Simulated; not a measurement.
# Sn2Ca5H4, r2SCAN: a self-consistent calculation at fixed positions

Program: an electronic-structure code (development build), plane waves with its own PAW datasets. The cell is a crystal's, with a point defect. It was generated, and needn't be a real material.

## Input

Lengths are in Å, energies in eV and positions fractional. Keys for the starting density, mixing and convergence are left out.

```yaml
crystal:
  lattice:
    - [4.158125, 5.567273, -0.069528]
    - [4.400662, -5.75638, 0.049589]
    - [0.01174, 0.054682, -5.104191]
  atoms:
    - { symbol: Sn, position: [0.695399, 0.310284, 0.751559] }
    - { symbol: Sn, position: [0.313378, 0.694244, 0.254725] }
    - { symbol: Ca, position: [0.108639, 0.892335, 0.751824] }
    - { symbol: Ca, position: [0.889969, 0.114538, 0.249341] }
    - { symbol: Ca, position: [0.407486, 0.18448, 0.249673] }
    - { symbol: Ca, position: [0.807623, 0.587441, 0.241715] }
    - { symbol: Ca, position: [0.18038, 0.40534, 0.747915] }
    - { symbol: H, position: [0.149416, 0.146594, 0.998245] }
    - { symbol: H, position: [0.848725, 0.851346, 0.503924] }
    - { symbol: H, position: [0.854406, 0.850084, 0.999798] }
    - { symbol: H, position: [0.146025, 0.145553, 0.504103] }
kpoints:
  mp_grid: { grid: [3, 3, 4], shift: [0.5, 0.5, 0.0] }
magnetization:
  spin_polarized: false
scf:
  occupations: { method: methfessel_paxton, width: 0.2081 }
  lower_state_search: "off"
hamiltonian:
  pseudopotentials: { kind: paw }
  xc: r2scan
basis:
  ecutwfc: 500
```

## Result

- Free energy: -21254.6397 eV per cell, -1932.2400 eV per atom (its zero depends on the PAW datasets)
- Energy extrapolated to zero smearing: -21254.6424 eV per cell
- Valence electrons: 82
- k-points at the start of the run: 19
- Spin: not polarised

Electrons near each atom are the smooth valence density's integral over a sphere (radii in Å: Sn 1.40, Ca 1.40, H 0.66). The spheres may overlap, only waves up to 11 Å⁻¹ are summed, and the values aren't ionic charges.

| Atom | Electrons |
|---|---|
| Sn 1 | 12.31 |
| Sn 2 | 12.21 |
| Ca 3 | 8.49 |
| Ca 4 | 8.47 |
| Ca 5 | 8.46 |
| Ca 6 | 8.41 |
| Ca 7 | 8.43 |
| H 8 | 0.72 |
| H 9 | 0.67 |
| H 10 | 0.68 |
| H 11 | 0.72 |

Long-wave Fourier components of the smooth valence density, as its integral over the cell times exp(-iG·r), in electrons:

| h k l | d, Å | Re | Im |
|---|---|---|---|
| 0 1 0 | 6.970 | -4.34 | -8.29 |
| 1 0 0 | 6.684 | 6.10 | -4.02 |
| 1 -1 0 | 5.657 | -6.42 | -7.60 |
| 0 0 1 | 5.103 | 0.21 | -7.60 |
| 1 1 0 | 4.276 | 16.5 | 2.12 |
| 0 1 -1 | 4.135 | -11.5 | 2.50 |
| 0 1 1 | 4.100 | 11.3 | -2.75 |
| 1 0 1 | 4.089 | -1.21 | 7.47 |
| 1 0 -1 | 4.024 | 1.70 | -5.97 |
| 1 -1 1 | 3.830 | 6.75 | -1.92 |
| 1 -1 -1 | 3.749 | -6.21 | 0.28 |
| 1 -2 0 | 3.507 | 10.3 | -1.92 |
| 0 2 0 | 3.485 | -11.8 | -3.71 |
| 2 -1 0 | 3.396 | 20.1 | 4.27 |

This state isn't known to be the ground state.
